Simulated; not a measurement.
# Cs2H6B6, PBE: a self-consistent calculation at fixed positions

Program: an electronic-structure code (development build), plane waves with its own PAW datasets. The cell is a slab in vacuum. It was generated, and needn't be a real material.

## Input

Lengths are in Å, energies in eV and positions fractional. Keys for the starting density, mixing and convergence are left out.

```yaml
crystal:
  lattice:
    - [6.609535, 0.0, 0.0]
    - [3.359411, 5.789145, 0.0]
    - [0.0, 0.0, 14.710337]
  atoms:
    - { symbol: Cs, position: [0.494205, 0.519324, 0.277572] }
    - { symbol: Cs, position: [0.827982, 0.834234, 0.08853] }
    - { symbol: H, position: [0.327453, 0.351501, 0.105189] }
    - { symbol: H, position: [0.996965, 0.498669, 0.269618] }
    - { symbol: H, position: [0.990828, 0.021066, 0.27492] }
    - { symbol: H, position: [0.330488, 0.84987, 0.093089] }
    - { symbol: H, position: [0.469896, 0.021, 0.26965] }
    - { symbol: H, position: [0.834619, 0.336906, 0.089915] }
    - { symbol: B, position: [0.247012, 0.254908, 0.138074] }
    - { symbol: B, position: [0.070161, 0.319433, 0.226436] }
    - { symbol: B, position: [0.083246, 0.08963, 0.227072] }
    - { symbol: B, position: [0.258798, 0.99828, 0.133612] }
    - { symbol: B, position: [0.328915, 0.11635, 0.235336] }
    - { symbol: B, position: [0.99577, 0.270281, 0.144364] }
kpoints:
  mp_grid: { grid: [3, 3, 1], shift: [0.0, 0.5, 0.0] }
magnetization:
  spin_polarized: false
scf:
  occupations: { method: fermi_dirac, width: 0.0113 }
  lower_state_search: "off"
hamiltonian:
  pseudopotentials: { kind: paw }
  xc: pbe
basis:
  ecutwfc: 420
```

## Result

- Free energy: -12372.5253 eV per cell, -883.7518 eV per atom (its zero depends on the PAW datasets)
- Energy extrapolated to zero smearing: -12372.5253 eV per cell
- Valence electrons: 42
- k-points at the start of the run: 5
- Spin: not polarised

Electrons near each atom are the smooth valence density's integral over a sphere (radii in Å: Cs 1.40, H 0.66, B 1.15). The spheres may overlap, only waves up to 11 Å⁻¹ are summed, and the values aren't ionic charges.

| Atom | Electrons |
|---|---|
| Cs 1 | 6.68 |
| Cs 2 | 6.68 |
| H 3 | 0.84 |
| H 4 | 0.77 |
| H 5 | 0.81 |
| H 6 | 0.91 |
| H 7 | 0.99 |
| H 8 | 0.76 |
| B 9 | 3.99 |
| B 10 | 4.46 |
| B 11 | 4.04 |
| B 12 | 3.71 |
| B 13 | 4.03 |
| B 14 | 4.15 |

Long-wave Fourier components of the smooth valence density, as its integral over the cell times exp(-iG·r), in electrons:

| h k l | d, Å | Re | Im |
|---|---|---|---|
| 0 0 1 | 14.710 | 14.6 | -33.0 |
| 0 0 2 | 7.355 | -14.7 | -16.1 |
| 0 1 0 | 5.789 | 2.40 | -5.14 |
| 1 1 0 | 5.763 | -3.56 | -5.81 |
| 1 0 0 | 5.717 | 2.89 | -5.11 |
| 0 1 1 | 5.387 | -1.26 | -0.63 |
| 0 1 -1 | 5.387 | 10.8 | 0.63 |
| 1 1 1 | 5.366 | -11.9 | 1.64 |
| 1 1 -1 | 5.366 | 1.10 | -1.57 |
| 1 0 1 | 5.329 | -1.06 | -0.95 |
| 1 0 -1 | 5.329 | 10.9 | 1.42 |
| 0 0 3 | 4.903 | -5.79 | 2.08 |
| 0 1 2 | 4.549 | 0.38 | 0.89 |
| 0 1 -2 | 4.549 | 4.74 | 12.7 |

This state isn't known to be the ground state.
